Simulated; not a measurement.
# Re2Rh2, r2SCAN: a self-consistent calculation at fixed positions

Program: an electronic-structure code (development build), plane waves with its own PAW datasets. The cell is a known structure type with other elements put in, at an estimated volume. It was generated, and needn't be a real material.

## Input

Lengths are in Å, energies in eV and positions fractional. Keys for the starting density, mixing and convergence are left out.

```yaml
crystal:
  lattice:
    - [3.341681, 0.0, 0.0]
    - [-1.67084, 2.893981, 0.0]
    - [0.0, 0.0, 4.658101]
  atoms:
    - { symbol: Re, position: [0.3333, 0.6667, 0.25] }
    - { symbol: Re, position: [0.6666, 0.3333, 0.75] }
    - { symbol: Rh, position: [0.0, 0.0, 0.0] }
    - { symbol: Rh, position: [0.0, 0.0, 0.5] }
kpoints:
  mp_grid: { grid: [6, 6, 4], shift: [0.0, 0.0, 0.5] }
magnetization:
  spin_polarized: false
scf:
  occupations: { method: fermi_dirac }
  lower_state_search: "off"
hamiltonian:
  pseudopotentials: { kind: paw }
  xc: r2scan
basis:
  ecutwfc: 500
```

## Result

- Free energy: -34576.9822 eV per cell, -8644.2456 eV per atom (its zero depends on the PAW datasets)
- Energy extrapolated to zero smearing: -34576.9255 eV per cell
- Valence electrons: 64
- k-points at the start of the run: 26
- Spin: not polarised

Electrons near each atom are the smooth valence density's integral over a sphere (radii in Å: Re 1.40, Rh 1.40). The spheres may overlap, only waves up to 11 Å⁻¹ are summed, and the values aren't ionic charges.

| Atom | Electrons |
|---|---|
| Re 1 | 15.32 |
| Re 2 | 15.32 |
| Rh 3 | 18.69 |
| Rh 4 | 18.69 |

Long-wave Fourier components of the smooth valence density, as its integral over the cell times exp(-iG·r), in electrons:

| h k l | d, Å | Re | Im |
|---|---|---|---|
| 0 1 0 | 2.894 | 12.8 | 0.00 |
| 1 0 0 | 2.894 | 12.8 | 0.00 |
| 1 -1 0 | 2.894 | 12.8 | 0.00 |
| 0 1 1 | 2.458 | 11.3 | 0.00 |
| 0 1 -1 | 2.458 | -11.3 | 0.00 |
| 1 0 1 | 2.458 | -11.3 | 0.00 |
| 1 0 -1 | 2.458 | 11.3 | 0.00 |
| 1 -1 1 | 2.458 | 11.3 | 0.00 |
| 1 -1 -1 | 2.458 | -11.3 | 0.00 |
| 0 0 2 | 2.329 | 4.65 | 0.00 |
| 0 1 2 | 1.814 | 15.1 | 0.00 |
| 0 1 -2 | 1.814 | 15.1 | 0.00 |
| 1 0 2 | 1.814 | 15.1 | 0.00 |
| 1 0 -2 | 1.814 | 15.1 | 0.00 |

This state isn't known to be the ground state.
